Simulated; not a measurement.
# Na2N2O6, a composed functional: a self-consistent calculation at fixed positions

Program: an electronic-structure code (development build), plane waves with its own PAW datasets. The cell is strained, with displaced atoms. It was generated, and needn't be a real material.

## Input

Lengths are in Å, energies in eV and positions fractional. Keys for the starting density, mixing and convergence are left out.

```yaml
crystal:
  lattice:
    - [5.038684, 0.014676, 0.008014]
    - [-2.506632, 4.368782, -0.063314]
    - [-2.506243, 1.375635, 5.506816]
  atoms:
    - { symbol: Na, position: [0.016911, 0.012648, 0.999527] }
    - { symbol: Na, position: [0.499904, 0.495246, 0.501539] }
    - { symbol: "N", position: [0.238919, 0.748782, 0.752138] }
    - { symbol: "N", position: [0.733983, 0.235338, 0.246604] }
    - { symbol: O, position: [0.515134, 0.753382, 0.753791] }
    - { symbol: O, position: [0.252671, 0.995941, 0.750536] }
    - { symbol: O, position: [0.001163, 0.496827, 0.74803] }
    - { symbol: O, position: [0.503417, 0.251312, 0.254111] }
    - { symbol: O, position: [0.758943, 0.019388, 0.256722] }
    - { symbol: O, position: [0.983968, 0.490857, 0.241616] }
kpoints:
  mp_grid: { grid: [3, 3, 2], shift: [0, 0, 0] }
magnetization:
  spin_polarized: false
scf:
  occupations: { method: gaussian, width: 0.0322 }
hamiltonian:
  pseudopotentials: { kind: paw }
  xc:
    exchange: pbe
    correlation: pbe
    exx: { coeff: 0.25, omega: 0.307 }
basis:
  ecutwfc: 420
```

## Result

The hybrid ran on the mesh above. Its free energy and density were then corrected to a 4×4×3 mesh, by adding the change that a PBE run showed between the two meshes.

- Free energy: -7136.9708 eV per cell, -713.6971 eV per atom (its zero depends on the PAW datasets)
- Valence electrons: 64
- k-points at the start of the run: 10
- Spin: not polarised

Electrons near each atom are the smooth valence density's integral over a sphere (radii in Å: Na 1.40, N 1.02, O 0.95). The spheres may overlap, only waves up to 11 Å⁻¹ are summed, and the values aren't ionic charges.

| Atom | Electrons |
|---|---|
| Na 1 | 8.37 |
| Na 2 | 8.36 |
| N 3 | 6.56 |
| N 4 | 7.27 |
| O 5 | 5.80 |
| O 6 | 6.10 |
| O 7 | 6.02 |
| O 8 | 6.11 |
| O 9 | 6.32 |
| O 10 | 6.00 |

Long-wave Fourier components of the smooth valence density, as its integral over the cell times exp(-iG·r), in electrons:

| h k l | d, Å | Re | Im |
|---|---|---|---|
| 0 0 1 | 5.529 | 0.15 | 0.07 |
| 0 1 0 | 4.259 | 0.21 | -1.66 |
| 1 0 0 | 4.221 | 0.02 | 0.28 |
| 1 -1 -1 | 4.196 | 0.02 | -0.69 |
| 1 0 -1 | 3.889 | -2.28 | -1.04 |
| 1 -1 0 | 3.882 | -2.59 | -0.72 |
| 0 1 1 | 3.827 | -3.67 | -0.26 |
| 0 1 -1 | 3.051 | 28.6 | 0.03 |
| 1 0 1 | 2.994 | 28.2 | -0.72 |
| 1 -1 -2 | 2.979 | 28.3 | -0.59 |
| 0 0 2 | 2.764 | -17.8 | 0.12 |
| 1 -1 1 | 2.660 | -0.35 | 0.56 |
| 1 0 -2 | 2.658 | 0.01 | -0.78 |
| 0 1 2 | 2.609 | -0.43 | 1.10 |

This state isn't known to be the ground state.
